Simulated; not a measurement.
# Pb2Pd4, r2SCAN: a self-consistent calculation at fixed positions

Program: an electronic-structure code (development build), plane waves with its own PAW datasets. The cell is a known structure type with other elements put in, at an estimated volume. It was generated, and needn't be a real material.

## Input

Lengths are in Å, energies in eV and positions fractional. Keys for the starting density, mixing and convergence are left out.

```yaml
crystal:
  lattice:
    - [3.68503604, 0.0, 0.0]
    - [-1.84251751, 3.19133665, 0.0]
    - [0.0, 0.0, 11.28719118]
  atoms:
    - { symbol: Pb, position: [0.33333, 0.66667, 0.0] }
    - { symbol: Pb, position: [0.66666, 0.33333, 0.5] }
    - { symbol: Pd, position: [0.33333, 0.66667, 0.367] }
    - { symbol: Pd, position: [0.66666, 0.33333, 0.867] }
    - { symbol: Pd, position: [0.0, 0.0, 0.633] }
    - { symbol: Pd, position: [0.0, 0.0, 0.133] }
kpoints:
  mp_grid: { grid: [6, 6, 2], shift: [0.0, 0.0, 0.0] }
magnetization:
  spin_polarized: false
scf:
  occupations: { method: fermi_dirac, width: 0.0504 }
  lower_state_search: "off"
hamiltonian:
  pseudopotentials: { kind: paw }
  xc: r2scan
basis:
  ecutwfc: 500
```

## Result

- Free energy: -51782.8397 eV per cell, -8630.4733 eV per atom (its zero depends on the PAW datasets)
- Energy extrapolated to zero smearing: -51782.8317 eV per cell
- Valence electrons: 100
- k-points at the start of the run: 14
- Spin: not polarised

Electrons near each atom are the smooth valence density's integral over a sphere (radii in Å: Pb 1.40, Pd 1.40). The spheres may overlap, only waves up to 11 Å⁻¹ are summed, and the values aren't ionic charges.

| Atom | Electrons |
|---|---|
| Pb 1 | 12.34 |
| Pb 2 | 12.34 |
| Pd 3 | 17.28 |
| Pd 4 | 17.28 |
| Pd 5 | 17.28 |
| Pd 6 | 17.28 |

Long-wave Fourier components of the smooth valence density, as the integral over the cell of the density times exp(-iG·r), in electrons:

| h k l | d, Å | Re | Im |
|---|---|---|---|
| 0 0 2 | 5.644 | 16.5 | 0.00 |
| 1 -1 0 | 3.191 | 4.28 | 0.00 |
| 0 1 0 | 3.191 | 4.28 | 0.00 |
| 1 0 0 | 3.191 | 4.28 | 0.00 |
| 1 -1 1 | 3.071 | 15.2 | -0.60 |
| 1 -1 -1 | 3.071 | -15.2 | -0.60 |
| 0 1 1 | 3.071 | 15.2 | -0.60 |
| 0 1 -1 | 3.071 | -15.2 | -0.60 |
| 1 0 1 | 3.071 | -15.2 | 0.60 |
| 1 0 -1 | 3.071 | 15.2 | 0.60 |
| 0 0 4 | 2.822 | -29.6 | 0.00 |
| 1 -1 2 | 2.778 | -7.89 | -32.7 |
| 1 -1 -2 | 2.778 | -7.89 | 32.7 |
| 0 1 2 | 2.778 | -7.89 | -32.7 |

This state isn't known to be the ground state.
